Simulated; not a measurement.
# Fe2Ni6, PBE: a self-consistent calculation at fixed positions

Program: an electronic-structure code (development build), plane waves with its own PAW datasets. The cell is strained, with displaced atoms. It was generated, and needn't be a real material.

## Input

Lengths are in Å, energies in eV and positions fractional. Keys for the starting density, mixing and convergence are left out.

```yaml
crystal:
  lattice:
    - [7.123302, 0.018905, -0.148261]
    - [0.009453, 3.517444, 0.061958]
    - [-0.074131, 0.061958, 3.511125]
  atoms:
    - { symbol: Fe, position: [0.975548, 0.94927, 0.983983] }
    - { symbol: Fe, position: [0.483118, 0.024544, 0.948405] }
    - { symbol: Ni, position: [0.988506, 0.521576, 0.43327] }
    - { symbol: Ni, position: [0.499621, 0.456631, 0.503157] }
    - { symbol: Ni, position: [0.238891, 0.964193, 0.505692] }
    - { symbol: Ni, position: [0.7429, 0.97937, 0.559915] }
    - { symbol: Ni, position: [0.253815, 0.488771, 0.046689] }
    - { symbol: Ni, position: [0.762731, 0.443964, 0.986277] }
kpoints:
  mp_grid: { grid: [3, 5, 5], shift: [0.5, 0.0, 0.5] }
magnetization:
  spin_polarized: false
scf:
  occupations: { method: fermi_dirac }
  lower_state_search: "off"
hamiltonian:
  pseudopotentials: { kind: paw }
  xc: pbe
basis:
  ecutwfc: 420
```

## Result

- Free energy: -43996.4556 eV per cell, -5499.5569 eV per atom (its zero depends on the PAW datasets)
- Energy extrapolated to zero smearing: -43996.1090 eV per cell
- Valence electrons: 140
- k-points at the start of the run: 38
- Spin: not polarised

Electrons near each atom are the smooth valence density's integral over a sphere (radii in Å: Fe 1.40, Ni 1.38). The spheres may overlap, only waves up to 11 Å⁻¹ are summed, and the values aren't ionic charges.

| Atom | Electrons |
|---|---|
| Fe 1 | 16.29 |
| Fe 2 | 16.08 |
| Ni 3 | 18.13 |
| Ni 4 | 18.07 |
| Ni 5 | 17.96 |
| Ni 6 | 18.15 |
| Ni 7 | 17.97 |
| Ni 8 | 18.19 |

Long-wave Fourier components of the smooth valence density, as its integral over the cell times exp(-iG·r), in electrons:

| h k l | d, Å | Re | Im |
|---|---|---|---|
| 1 0 0 | 7.119 | 1.24 | 1.86 |
| 2 0 0 | 3.559 | -4.93 | 8.30 |
| 0 1 0 | 3.516 | -3.97 | -0.89 |
| 0 0 1 | 3.507 | -3.39 | 2.49 |
| 1 0 -1 | 3.200 | 11.4 | 9.77 |
| 1 1 0 | 3.160 | 2.96 | 11.5 |
| 1 -1 0 | 3.144 | -5.45 | -10.2 |
| 1 0 1 | 3.095 | -7.05 | -7.27 |
| 2 0 -1 | 2.552 | -4.89 | 11.8 |
| 0 1 1 | 2.528 | -4.16 | 10.7 |
| 2 1 0 | 2.509 | -4.91 | -1.37 |
| 2 -1 0 | 2.493 | -5.67 | -2.56 |
| 2 0 1 | 2.447 | -4.46 | 5.55 |
| 0 1 -1 | 2.440 | -4.84 | -21.8 |

This state isn't known to be the ground state.
